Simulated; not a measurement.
# CaCuF2, r2SCAN0: a self-consistent calculation at fixed positions

Program: an electronic-structure code (development build), plane waves with its own PAW datasets. The cell is a known structure type with other elements put in, at an estimated volume. It was generated, and needn't be a real material.

## Input

Lengths are in Å, energies in eV and positions fractional. Keys for the starting density, mixing and convergence are left out.

```yaml
crystal:
  lattice:
    - [4.07474, 0.0, 0.0]
    - [0.0, 4.07474, 0.0]
    - [0.0, 0.0, 3.357452]
  atoms:
    - { symbol: Ca, position: [0.5, 0.5, 0.5] }
    - { symbol: Cu, position: [0.0, 0.0, 0.0], spin: 1.0 }
    - { symbol: F, position: [0.0, 0.5, 0.0] }
    - { symbol: F, position: [0.5, 0.0, 0.0] }
kpoints:
  mp_grid: { grid: [3, 3, 3], shift: [0, 0, 0] }
magnetization:
  spin_polarized: true
scf:
  occupations: { method: fermi_dirac }
  lower_state_search: full
hamiltonian:
  pseudopotentials: { kind: paw }
  xc: r2scan0
basis:
  ecutwfc: 500
```

## Result

The hybrid ran on the mesh above. Its free energy and density were then corrected to a 5×5×5 mesh, by adding the change that an r2SCAN run showed between the two meshes.

- Free energy: -10071.3102 eV per cell, -2517.8276 eV per atom (its zero depends on the PAW datasets)
- Valence electrons: 43
- Spin: collinear
- Total spin moment of the cell: about 0.8 μB

Electrons near each atom are the smooth valence density's integral over a sphere (radii in Å: Ca 1.40, Cu 1.40, F 0.96). The spheres may overlap, only waves up to 11 Å⁻¹ are summed, and the values aren't ionic charges. The spin moments are the program's own, from other spheres that don't overlap.

| Atom | Electrons | Spin moment, μB |
|---|---|---|
| Ca 1 | 8.31 | 0.07 |
| Cu 2 | 18.74 | 0.12 |
| F 3 | 6.78 | 0.07 |
| F 4 | 6.78 | 0.07 |

Long-wave Fourier components of the smooth valence density, as its integral over the cell times exp(-iG·r), in electrons:

| h k l | d, Å | Re | Im |
|---|---|---|---|
| 0 1 0 | 4.075 | 9.68 | 0.00 |
| 1 0 0 | 4.075 | 9.68 | 0.00 |
| 0 0 1 | 3.357 | 20.7 | 0.00 |
| 1 1 0 | 2.881 | 9.07 | 0.00 |
| 1 -1 0 | 2.881 | 9.07 | 0.00 |
| 0 1 1 | 2.591 | 18.5 | 0.00 |
| 0 1 -1 | 2.591 | 18.5 | 0.00 |
| 1 0 1 | 2.591 | 18.5 | 0.00 |
| 1 0 -1 | 2.591 | 18.5 | 0.00 |
| 1 1 1 | 2.187 | -0.58 | 0.00 |
| 1 1 -1 | 2.187 | -0.58 | 0.00 |
| 1 -1 1 | 2.187 | -0.57 | 0.00 |
| 1 -1 -1 | 2.187 | -0.57 | 0.00 |
| 0 2 0 | 2.037 | 23.6 | 0.00 |

This state isn't known to be the ground state.
